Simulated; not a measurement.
# Mg2Cr4O8, a composed functional: a self-consistent calculation at fixed positions

Program: an electronic-structure code (development build), plane waves with its own PAW datasets. The cell is strained, with displaced atoms. It was generated, and needn't be a real material.

## Input

Lengths are in Å, energies in eV and positions fractional. Keys for the starting density, mixing and convergence are left out.

```yaml
crystal:
  lattice:
    - [-0.001937, 4.207583, 4.256295]
    - [4.269847, -0.022629, 4.276987]
    - [4.154513, 4.112941, 0.092705]
  atoms:
    - { symbol: Mg, position: [0.352249, 0.323185, 0.404582] }
    - { symbol: Mg, position: [0.634259, 0.613789, 0.617879] }
    - { symbol: Cr, position: [0.002479, 0.990494, 0.01588] }
    - { symbol: Cr, position: [0.509828, 0.0052, 0.984535] }
    - { symbol: Cr, position: [0.99845, 0.987704, 0.512946] }
    - { symbol: Cr, position: [0.009775, 0.495303, 0.034621] }
    - { symbol: O, position: [0.220567, 0.23879, 0.264607] }
    - { symbol: O, position: [0.229703, 0.763006, 0.796523] }
    - { symbol: O, position: [0.242318, 0.205338, 0.81838] }
    - { symbol: O, position: [0.797843, 0.190707, 0.753111] }
    - { symbol: O, position: [0.766937, 0.270232, 0.231284] }
    - { symbol: O, position: [0.768122, 0.738325, 0.80451] }
    - { symbol: O, position: [0.219232, 0.81918, 0.23847] }
    - { symbol: O, position: [0.773278, 0.750134, 0.196459] }
kpoints:
  mp_grid: { grid: [4, 4, 4], shift: [0.5, 0.5, 0.5] }
magnetization:
  spin_polarized: false
scf:
  occupations: { method: gaussian, width: 0.1493 }
  lower_state_search: "off"
hamiltonian:
  pseudopotentials: { kind: paw }
  xc: { exchange: b88, correlation: lyp }
total_charge: -1
basis:
  ecutwfc: 420
```

## Result

- Free energy: -21940.8904 eV per cell, -1567.2065 eV per atom (its zero depends on the PAW datasets)
- Energy extrapolated to zero smearing: -21940.7716 eV per cell
- Valence electrons: 125
- k-points at the start of the run: 32
- Spin: not polarised

Electrons near each atom are the smooth valence density's integral over a sphere (radii in Å: Mg 1.40, Cr 1.40, O 0.95). The spheres may overlap, only waves up to 11 Å⁻¹ are summed, and the values aren't ionic charges.

| Atom | Electrons |
|---|---|
| Mg 1 | 9.98 |
| Mg 2 | 9.46 |
| Cr 3 | 14.63 |
| Cr 4 | 14.37 |
| Cr 5 | 14.32 |
| Cr 6 | 14.65 |
| O 7 | 5.89 |
| O 8 | 5.79 |
| O 9 | 5.84 |
| O 10 | 5.83 |
| O 11 | 5.72 |
| O 12 | 5.78 |
| O 13 | 5.81 |
| O 14 | 5.87 |

Long-wave Fourier components of the smooth valence density, as its integral over the cell times exp(-iG·r), in electrons:

| h k l | d, Å | Re | Im |
|---|---|---|---|
| 0 1 0 | 4.911 | 18.9 | -1.08 |
| 1 0 0 | 4.880 | 19.4 | -0.61 |
| 1 1 1 | 4.876 | -15.2 | 4.51 |
| 0 0 1 | 4.735 | 17.9 | -1.33 |
| 1 1 0 | 4.219 | -3.29 | -1.91 |
| 0 1 1 | 4.211 | -0.58 | 6.78 |
| 1 0 1 | 4.170 | 0.21 | -3.58 |
| 1 2 1 | 3.022 | -14.0 | -7.65 |
| 1 -1 0 | 3.006 | 15.7 | -5.33 |
| 2 1 1 | 2.992 | -13.8 | -2.53 |
| 1 0 -1 | 2.940 | 14.5 | 5.12 |
| 0 1 -1 | 2.940 | 14.8 | 1.59 |
| 1 1 2 | 2.922 | -14.5 | -0.40 |
| 0 2 1 | 2.572 | 29.5 | 1.91 |

This state isn't known to be the ground state.
